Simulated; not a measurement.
# Ce2Ge6Cr2, r2SCAN: a self-consistent calculation at fixed positions

Program: an electronic-structure code (development build), plane waves with its own PAW datasets. The cell is a crystal's, with a point defect. It was generated, and needn't be a real material.

## Input

Lengths are in Å, energies in eV and positions fractional. Keys for the starting density, mixing and convergence are left out.

```yaml
crystal:
  lattice:
    - [6.06133, 0.020609, -0.26497]
    - [-3.012818, 5.207933, 0.16321]
    - [-0.246538, 0.03301, 5.925638]
  atoms:
    - { symbol: Ce, position: [0.331843, 0.669269, 0.749903] }
    - { symbol: Ce, position: [0.680117, 0.342017, 0.259016] }
    - { symbol: Ge, position: [0.997876, 0.99639, 0.028943] }
    - { symbol: Cr, position: [0.995742, 0.013734, 0.503547] }
    - { symbol: Cr, position: [0.19624, 0.374302, 0.233703] }
    - { symbol: Ge, position: [0.802535, 0.192857, 0.742742] }
    - { symbol: Ge, position: [0.623043, 0.82191, 0.269219] }
    - { symbol: Ge, position: [0.799035, 0.62392, 0.751843] }
    - { symbol: Ge, position: [0.168419, 0.786594, 0.229828] }
    - { symbol: Ge, position: [0.417958, 0.212994, 0.754782] }
kpoints:
  mp_grid: { grid: [4, 4, 3], shift: [0.0, 0.0, 0.0] }
magnetization:
  spin_polarized: false
scf:
  occupations: { method: fermi_dirac }
  lower_state_search: standard
hamiltonian:
  pseudopotentials: { kind: paw }
  xc: r2scan
basis:
  ecutwfc: 500
```

## Result

- Free energy: -45760.9171 eV per cell, -4576.0917 eV per atom (its zero depends on the PAW datasets)
- Energy extrapolated to zero smearing: -45760.7191 eV per cell
- Valence electrons: 136
- k-points at the start of the run: 26
- Spin: not polarised

Electrons near each atom are the smooth valence density's integral over a sphere (radii in Å: Ce 1.40, Ge 1.40, Cr 1.40). The spheres may overlap, only waves up to 11 Å⁻¹ are summed, and the values aren't ionic charges.

| Atom | Electrons |
|---|---|
| Ce 1 | 9.36 |
| Ce 2 | 9.39 |
| Ge 3 | 13.40 |
| Cr 4 | 13.55 |
| Cr 5 | 13.45 |
| Ge 6 | 13.25 |
| Ge 7 | 13.24 |
| Ge 8 | 13.23 |
| Ge 9 | 13.27 |
| Ge 10 | 13.20 |

Long-wave Fourier components of the smooth valence density, as its integral over the cell times exp(-iG·r), in electrons:

| h k l | d, Å | Re | Im |
|---|---|---|---|
| 0 0 1 | 5.909 | 0.53 | -1.77 |
| 1 0 0 | 5.248 | 14.8 | 4.31 |
| 0 1 0 | 5.218 | 13.4 | -0.99 |
| 1 -1 0 | 5.214 | 15.0 | 0.74 |
| 1 -1 -1 | 4.073 | -15.2 | -0.71 |
| 1 0 -1 | 4.063 | 17.6 | 1.82 |
| 0 1 1 | 3.934 | 13.8 | -1.32 |
| 0 1 -1 | 3.888 | -16.1 | 3.53 |
| 1 0 1 | 3.798 | -14.4 | -10.1 |
| 1 -1 1 | 3.764 | 14.8 | -5.19 |
| 1 1 0 | 3.025 | 14.3 | 5.45 |
| 2 -1 0 | 3.022 | 13.7 | 1.78 |
| 1 -2 0 | 3.005 | 12.6 | 4.27 |
| 0 0 2 | 2.954 | -47.0 | -5.41 |

This state isn't known to be the ground state.
